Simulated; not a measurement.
# Cs2FeBr6Na, PBE: a self-consistent calculation at fixed positions

Program: an electronic-structure code (development build), plane waves with its own PAW datasets. The cell is a known structure type with other elements put in, then strained and with its atoms displaced. It was generated, and needn't be a real material.

## Input

Lengths are in Å, energies in eV and positions fractional. Keys for the starting density, mixing and convergence are left out.

```yaml
crystal:
  lattice:
    - [-0.051558, 5.076675, 4.917392]
    - [5.177607, -0.31716, 5.182993]
    - [4.972398, 5.137067, -0.111951]
  atoms:
    - { symbol: Cs, position: [0.245408, 0.237248, 0.269672] }
    - { symbol: Cs, position: [0.74626, 0.756398, 0.743429] }
    - { symbol: Fe, position: [0.003687, 0.002442, 0.986341] }
    - { symbol: Br, position: [0.782706, 0.226646, 0.216377] }
    - { symbol: Br, position: [0.244686, 0.770887, 0.212589] }
    - { symbol: Br, position: [0.235017, 0.780204, 0.770504] }
    - { symbol: Br, position: [0.768554, 0.22238, 0.782931] }
    - { symbol: Br, position: [0.213007, 0.220738, 0.789311] }
    - { symbol: Br, position: [0.776965, 0.77, 0.236991] }
    - { symbol: Na, position: [0.494938, 0.498726, 0.510608] }
kpoints:
  mp_grid: { grid: [3, 3, 3], shift: [0.5, 0.0, 0.0] }
magnetization:
  spin_polarized: false
scf:
  occupations: { method: fermi_dirac }
  lower_state_search: "off"
hamiltonian:
  pseudopotentials: { kind: paw }
  xc: pbe
basis:
  ecutwfc: 420
```

## Result

- Free energy: -34017.5055 eV per cell, -3401.7505 eV per atom (its zero depends on the PAW datasets)
- Energy extrapolated to zero smearing: -34017.3788 eV per cell
- Valence electrons: 85
- k-points at the start of the run: 14
- Spin: not polarised

Electrons near each atom are the smooth valence density's integral over a sphere (radii in Å: Cs 1.40, Fe 1.40, Br 1.40, Na 1.40). The spheres may overlap, only waves up to 11 Å⁻¹ are summed, and the values aren't ionic charges.

| Atom | Electrons |
|---|---|
| Cs 1 | 6.71 |
| Cs 2 | 6.71 |
| Fe 3 | 16.35 |
| Br 4 | 6.21 |
| Br 5 | 6.15 |
| Br 6 | 6.25 |
| Br 7 | 6.20 |
| Br 8 | 6.28 |
| Br 9 | 6.18 |
| Na 10 | 8.29 |

Long-wave Fourier components of the smooth valence density, as its integral over the cell times exp(-iG·r), in electrons:

| h k l | d, Å | Re | Im |
|---|---|---|---|
| 0 1 0 | 6.254 | 12.8 | -0.18 |
| 0 0 1 | 5.932 | 11.5 | 1.70 |
| 1 0 0 | 5.841 | 11.1 | -0.62 |
| 1 1 1 | 5.770 | 12.4 | 0.75 |
| 1 0 1 | 5.250 | 20.7 | 0.39 |
| 0 1 1 | 5.095 | 20.7 | 0.41 |
| 1 1 0 | 5.095 | 20.8 | -2.38 |
| 0 1 -1 | 3.795 | 21.2 | -1.66 |
| 1 -1 0 | 3.747 | 20.9 | 0.90 |
| 1 2 1 | 3.653 | 21.0 | 0.94 |
| 1 1 2 | 3.572 | 20.6 | -0.16 |
| 1 0 -1 | 3.554 | 20.5 | -0.65 |
| 2 1 1 | 3.532 | 20.5 | 0.19 |
| 1 -1 1 | 3.268 | 2.98 | 1.34 |

This state isn't known to be the ground state.
